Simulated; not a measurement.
# Cu2Si2Ho2, PBE: a self-consistent calculation at fixed positions

Program: an electronic-structure code (development build), plane waves with its own PAW datasets. The cell matches entry 1542218 of the Crystallography Open Database, at 0.985 times its volume per atom.

## Input

Lengths are in Å, energies in eV and positions fractional. Keys for the starting density, mixing and convergence are left out.

```yaml
crystal:
  lattice:
    - [4.11602302, 0.0, 0.0]
    - [-2.05801151, 3.56458339, 0.0]
    - [0.0, 0.0, 7.3177059]
  atoms:
    - { symbol: Cu, position: [0.3333, 0.6667, 0.25], spin: 1.0 }
    - { symbol: Cu, position: [0.6666, 0.3333, 0.75], spin: -1.0 }
    - { symbol: Si, position: [0.3333, 0.6667, 0.75] }
    - { symbol: Si, position: [0.6666, 0.3333, 0.25] }
    - { symbol: Ho, position: [0.0, 0.0, 0.0], spin: 4.0 }
    - { symbol: Ho, position: [0.0, 0.0, 0.5], spin: -4.0 }
kpoints:
  mp_grid: { grid: [5, 5, 3], shift: [0.0, 0.0, 0.5] }
magnetization:
  spin_polarized: true
scf:
  occupations: { method: fermi_dirac }
hamiltonian:
  pseudopotentials: { kind: paw }
  xc: pbe
basis:
  ecutwfc: 420
```

## Result

- Free energy: -37164.1327 eV per cell, -6194.0221 eV per atom (its zero depends on the PAW datasets)
- Energy extrapolated to zero smearing: -37164.0331 eV per cell
- Valence electrons: 88
- k-points at the start of the run: 38
- Spin: collinear
- Total spin moment of the cell: about 0.0 μB

Electrons near each atom are the smooth valence density's integral over a sphere (radii in Å: Cu 1.40, Si 1.40, Ho 1.40). The spheres may overlap, only waves up to 11 Å⁻¹ are summed, and the values aren't ionic charges. The spin moments are the program's own, from other spheres that don't overlap.

| Atom | Electrons | Spin moment, μB |
|---|---|---|
| Cu 1 | 18.82 | 0.00 |
| Cu 2 | 18.82 | 0.00 |
| Si 3 | 3.53 | 0.00 |
| Si 4 | 3.53 | 0.00 |
| Ho 5 | 18.89 | 3.68 |
| Ho 6 | 18.89 | -3.69 |

Long-wave Fourier components of the smooth valence density, as its integral over the cell times exp(-iG·r), in electrons:

| h k l | d, Å | Re | Im |
|---|---|---|---|
| 0 0 2 | 3.659 | -4.56 | 0.00 |
| 0 1 0 | 3.565 | 12.7 | 0.00 |
| 1 0 0 | 3.565 | 12.7 | -0.01 |
| 1 -1 0 | 3.565 | 12.7 | -0.01 |
| 0 1 1 | 3.205 | 23.6 | 0.00 |
| 0 1 -1 | 3.205 | -23.6 | 0.00 |
| 1 0 1 | 3.205 | -23.6 | -0.01 |
| 1 0 -1 | 3.205 | 23.6 | 0.01 |
| 1 -1 1 | 3.205 | 23.6 | 0.01 |
| 1 -1 -1 | 3.205 | -23.6 | -0.01 |
| 0 1 2 | 2.553 | 37.8 | 0.00 |
| 0 1 -2 | 2.553 | 37.8 | 0.00 |
| 1 0 2 | 2.553 | 37.8 | 0.00 |
| 1 0 -2 | 2.553 | 37.8 | 0.00 |

This state isn't known to be the ground state. An open f shell has many self-consistent states, and a run often ends in a higher one.
